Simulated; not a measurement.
# Si2Al2Sr3, PBE: a self-consistent calculation at fixed positions

Program: an electronic-structure code (development build), plane waves with its own PAW datasets. The cell is disordered. It was generated, and needn't be a real material.

## Input

Lengths are in Å, energies in eV and positions fractional. Keys for the starting density, mixing and convergence are left out.

```yaml
crystal:
  lattice:
    - [6.063653, 0.323685, 0.932986]
    - [0.040506, 5.900749, -0.33499]
    - [-0.700793, -0.163809, 5.671741]
  atoms:
    - { symbol: Si, position: [0.110879, 0.541042, 0.147584] }
    - { symbol: Si, position: [0.095338, 0.244592, 0.509617] }
    - { symbol: Al, position: [0.728491, 0.375454, 0.328811] }
    - { symbol: Al, position: [0.525033, 0.138303, 0.985016] }
    - { symbol: Sr, position: [0.033628, 0.046367, 0.988892] }
    - { symbol: Sr, position: [0.433298, 0.845511, 0.396188] }
    - { symbol: Sr, position: [0.706665, 0.583262, 0.84748] }
kpoints:
  mp_grid: { grid: [3, 3, 3], shift: [0.0, 0.0, 0.5] }
magnetization:
  spin_polarized: false
scf:
  occupations: { method: fermi_dirac }
  lower_state_search: "off"
hamiltonian:
  pseudopotentials: { kind: paw }
  xc: pbe
basis:
  ecutwfc: 420
```

## Result

- Free energy: -12977.6041 eV per cell, -1853.9434 eV per atom (its zero depends on the PAW datasets)
- Energy extrapolated to zero smearing: -12977.5273 eV per cell
- Valence electrons: 44
- k-points at the start of the run: 14
- Spin: not polarised

Electrons near each atom are the smooth valence density's integral over a sphere (radii in Å: Si 1.40, Al 1.40, Sr 1.40). The spheres may overlap, only waves up to 11 Å⁻¹ are summed, and the values aren't ionic charges.

| Atom | Electrons |
|---|---|
| Si 1 | 3.03 |
| Si 2 | 3.01 |
| Al 3 | 2.04 |
| Al 4 | 1.95 |
| Sr 5 | 8.15 |
| Sr 6 | 8.09 |
| Sr 7 | 8.13 |

Long-wave Fourier components of the smooth valence density, as its integral over the cell times exp(-iG·r), in electrons:

| h k l | d, Å | Re | Im |
|---|---|---|---|
| 1 0 0 | 6.132 | 0.90 | 1.48 |
| 0 1 0 | 5.880 | 2.19 | 2.79 |
| 0 0 1 | 5.693 | 5.88 | -1.63 |
| 1 1 0 | 4.362 | 0.84 | -15.7 |
| 0 1 -1 | 4.281 | -0.65 | 1.45 |
| 1 0 1 | 4.242 | 1.47 | 5.61 |
| 1 -1 0 | 4.135 | 2.93 | 0.05 |
| 1 0 -1 | 4.106 | 14.0 | 2.77 |
| 0 1 1 | 3.923 | 0.74 | -5.94 |
| 1 1 -1 | 3.534 | 2.40 | 1.96 |
| 1 -1 1 | 3.487 | 13.5 | 2.83 |
| 1 1 1 | 3.395 | 5.94 | 1.16 |
| 1 -1 -1 | 3.221 | 4.18 | -11.5 |
| 2 0 0 | 3.066 | 3.92 | -3.35 |

This state isn't known to be the ground state.
